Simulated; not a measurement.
# Ga3Mg3La3, r2SCAN: a self-consistent calculation at fixed positions

Program: an electronic-structure code (development build), plane waves with its own PAW datasets. The cell is a slab in vacuum. It was generated, and needn't be a real material.

## Input

Lengths are in Å, energies in eV and positions fractional. Keys for the starting density, mixing and convergence are left out.

```yaml
crystal:
  lattice:
    - [4.63354, 0.0, 0.0]
    - [0.174207, 7.618632, 0.0]
    - [0.0, 0.0, 22.44239902]
  atoms:
    - { symbol: Ga, position: [0.493773, 0.234558, 0.5972185] }
    - { symbol: Ga, position: [0.534182, 0.237579, 0.40136738] }
    - { symbol: Ga, position: [0.01657, 0.770751, 0.49937333] }
    - { symbol: Mg, position: [0.506196, 0.866368, 0.42761358] }
    - { symbol: Mg, position: [0.519404, 0.497328, 0.50240779] }
    - { symbol: Mg, position: [0.442671, 0.896231, 0.57651598] }
    - { symbol: La, position: [0.989142, 0.522023, 0.62125261] }
    - { symbol: La, position: [0.983634, 0.184886, 0.49842132] }
    - { symbol: La, position: [0.007542, 0.553673, 0.37874739] }
kpoints:
  mp_grid: { grid: [4, 3, 1], shift: [0.5, 0.5, 0.0] }
magnetization:
  spin_polarized: false
scf:
  occupations: { method: fermi_dirac, width: 0.1405 }
  lower_state_search: "off"
hamiltonian:
  pseudopotentials: { kind: paw }
  xc: r2scan
efield:
  axis: 3
  dipole_correction: true
  amplitude: 0.232
basis:
  ecutwfc: 500
```

## Result

- Free energy: -35943.6798 eV per cell, -3993.7422 eV per atom (its zero depends on the PAW datasets)
- Energy extrapolated to zero smearing: -35943.4253 eV per cell
- Valence electrons: 102
- k-points at the start of the run: 6
- Spin: not polarised

Electrons near each atom are the smooth valence density's integral over a sphere (radii in Å: Ga 1.40, Mg 1.40, La 1.40). The spheres may overlap, only waves up to 11 Å⁻¹ are summed, and the values aren't ionic charges.

| Atom | Electrons |
|---|---|
| Ga 1 | 11.96 |
| Ga 2 | 11.86 |
| Ga 3 | 11.98 |
| Mg 4 | 8.82 |
| Mg 5 | 8.90 |
| Mg 6 | 8.82 |
| La 7 | 8.13 |
| La 8 | 8.20 |
| La 9 | 8.11 |

Long-wave Fourier components of the smooth valence density, as the integral over the cell of the density times exp(-iG·r), in electrons:

| h k l | d, Å | Re | Im |
|---|---|---|---|
| 0 0 1 | 22.442 | -88.0 | 0.04 |
| 0 0 2 | 11.221 | 53.4 | -0.17 |
| 0 1 0 | 7.619 | -5.69 | -4.20 |
| 0 0 3 | 7.481 | -15.2 | 0.27 |
| 0 1 1 | 7.214 | 4.28 | 2.39 |
| 0 1 -1 | 7.214 | 1.29 | 1.67 |
| 0 1 2 | 6.303 | 0.93 | 3.00 |
| 0 1 -2 | 6.303 | 5.57 | 4.19 |
| 0 0 4 | 5.611 | -10.7 | -0.17 |
| 0 1 3 | 5.338 | -4.43 | -9.71 |
| 0 1 -3 | 5.338 | -8.98 | -10.9 |
| 1 0 0 | 4.632 | -15.3 | 0.05 |
| 1 0 1 | 4.537 | 15.7 | -0.18 |
| 1 0 -1 | 4.537 | 10.6 | 0.30 |

This state isn't known to be the ground state.
